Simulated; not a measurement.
# Cl2Fe2Al6, a composed functional: a self-consistent calculation at fixed positions

Program: an electronic-structure code (development build), plane waves with its own PAW datasets. The cell is a known structure type with other elements put in, at an estimated volume. It was generated, and needn't be a real material.

## Input

Lengths are in Å, energies in eV and positions fractional. Keys for the starting density, mixing and convergence are left out.

```yaml
crystal:
  lattice:
    - [5.93539095, 0.0, 0.0]
    - [-2.96769497, 5.14020048, 0.0]
    - [-2.96769497, 1.71339649, 4.91270211]
  atoms:
    - { symbol: Cl, position: [0.0, 0.0, 0.0] }
    - { symbol: Cl, position: [0.5, 0.5, 0.5] }
    - { symbol: Fe, position: [0.2205, 0.7795, 0.6615] }
    - { symbol: Fe, position: [0.7205, 0.2795, 0.1615] }
    - { symbol: Al, position: [0.3974, 0.067, 0.8548] }
    - { symbol: Al, position: [0.933, 0.4756, 0.8548] }
    - { symbol: Al, position: [0.5244, 0.6026, 0.8548] }
    - { symbol: Al, position: [0.433, 0.1026, 0.3548] }
    - { symbol: Al, position: [0.0244, 0.567, 0.3548] }
    - { symbol: Al, position: [0.8974, 0.9756, 0.3548] }
kpoints:
  mp_grid: { grid: [4, 4, 4], shift: [0.0, 0.0, 0.0] }
magnetization:
  spin_polarized: false
scf:
  occupations: { method: fermi_dirac }
  lower_state_search: "off"
hamiltonian:
  pseudopotentials: { kind: paw }
  xc: { exchange: { b88: 0.49, rpbe: 0.51 }, correlation: lyp }
basis:
  ecutwfc: 420
```

## Result

- Free energy: -14383.4990 eV per cell, -1438.3499 eV per atom (its zero depends on the PAW datasets)
- Energy extrapolated to zero smearing: -14383.4257 eV per cell
- Valence electrons: 64
- k-points at the start of the run: 13
- Spin: not polarised

Electrons near each atom are the smooth valence density's integral over a sphere (radii in Å: Cl 1.28, Fe 1.40, Al 1.40). The spheres may overlap, only waves up to 11 Å⁻¹ are summed, and the values aren't ionic charges.

| Atom | Electrons |
|---|---|
| Cl 1 | 6.46 |
| Cl 2 | 6.46 |
| Fe 3 | 16.96 |
| Fe 4 | 16.96 |
| Al 5 | 2.65 |
| Al 6 | 2.65 |
| Al 7 | 2.65 |
| Al 8 | 2.65 |
| Al 9 | 2.65 |
| Al 10 | 2.65 |

Long-wave Fourier components of the smooth valence density, as its integral over the cell times exp(-iG·r), in electrons:

| h k l | d, Å | Re | Im |
|---|---|---|---|
| 0 1 1 | 4.216 | -17.2 | -11.6 |
| 1 0 -1 | 4.216 | -17.2 | 11.6 |
| 1 -1 0 | 4.216 | -17.2 | -11.6 |
| 1 0 1 | 2.995 | 23.7 | 15.1 |
| 1 -1 -2 | 2.995 | 23.7 | -15.1 |
| 0 1 -1 | 2.995 | 23.7 | -15.1 |
| 1 1 0 | 2.968 | 29.0 | 0.00 |
| 1 -2 -1 | 2.968 | 29.0 | 0.00 |
| 2 -1 -1 | 2.968 | 29.0 | 0.00 |
| 1 1 1 | 2.540 | 0.33 | -0.20 |
| 1 1 -1 | 2.540 | -0.33 | -0.20 |
| 2 -1 0 | 2.540 | -0.33 | 0.20 |
| 2 -1 -2 | 2.540 | 0.33 | 0.20 |
| 1 -2 0 | 2.540 | 0.33 | -0.20 |

This state isn't known to be the ground state.
